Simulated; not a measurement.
# Ni2InZr, r2SCAN: a self-consistent calculation at fixed positions

Program: an electronic-structure code (development build), plane waves with its own PAW datasets. The cell is a known structure type with other elements put in, at an estimated volume. It was generated, and needn't be a real material.

## Input

Lengths are in Å, energies in eV and positions fractional. Keys for the starting density, mixing and convergence are left out.

```yaml
crystal:
  lattice:
    - [0.0, 3.119074, 3.119074]
    - [3.119074, 0.0, 3.119074]
    - [3.119074, 3.119074, 0.0]
  atoms:
    - { symbol: Ni, position: [0.25, 0.25, 0.25] }
    - { symbol: Ni, position: [0.75, 0.75, 0.75] }
    - { symbol: In, position: [0.0, 0.0, 0.0] }
    - { symbol: Zr, position: [0.5, 0.5, 0.5] }
kpoints:
  mp_grid: { grid: [5, 5, 5], shift: [0.0, 0.0, 0.0] }
magnetization:
  spin_polarized: false
scf:
  occupations: { method: fermi_dirac }
  lower_state_search: "off"
hamiltonian:
  pseudopotentials: { kind: paw }
  xc: r2scan
basis:
  ecutwfc: 500
```

## Result

- Free energy: -21499.2226 eV per cell, -5374.8056 eV per atom (its zero depends on the PAW datasets)
- Energy extrapolated to zero smearing: -21499.1696 eV per cell
- Valence electrons: 61
- k-points at the start of the run: 10
- Spin: not polarised

Electrons near each atom are the smooth valence density's integral over a sphere (radii in Å: Ni 1.38, In 1.40, Zr 1.40). The spheres may overlap, only waves up to 11 Å⁻¹ are summed, and the values aren't ionic charges.

| Atom | Electrons |
|---|---|
| Ni 1 | 17.82 |
| Ni 2 | 17.82 |
| In 3 | 11.68 |
| Zr 4 | 10.02 |

Long-wave Fourier components of the smooth valence density, as its integral over the cell times exp(-iG·r), in electrons:

| h k l | d, Å | Re | Im |
|---|---|---|---|
| 1 1 1 | 3.602 | 1.63 | 0.00 |
| 0 0 1 | 3.602 | 1.63 | 0.00 |
| 0 1 0 | 3.602 | 1.63 | 0.00 |
| 1 0 0 | 3.602 | 1.63 | 0.00 |
| 0 1 1 | 3.119 | -13.9 | 0.00 |
| 1 0 1 | 3.119 | -13.9 | 0.00 |
| 1 1 0 | 3.119 | -13.9 | 0.00 |
| 0 1 -1 | 2.205 | 31.8 | 0.00 |
| 1 0 -1 | 2.205 | 31.8 | 0.00 |
| 1 1 2 | 2.205 | 31.8 | 0.00 |
| 1 2 1 | 2.205 | 31.8 | 0.00 |
| 1 -1 0 | 2.205 | 31.8 | 0.00 |
| 2 1 1 | 2.205 | 31.8 | 0.00 |
| 0 2 1 | 1.881 | 1.56 | 0.00 |

This state isn't known to be the ground state.
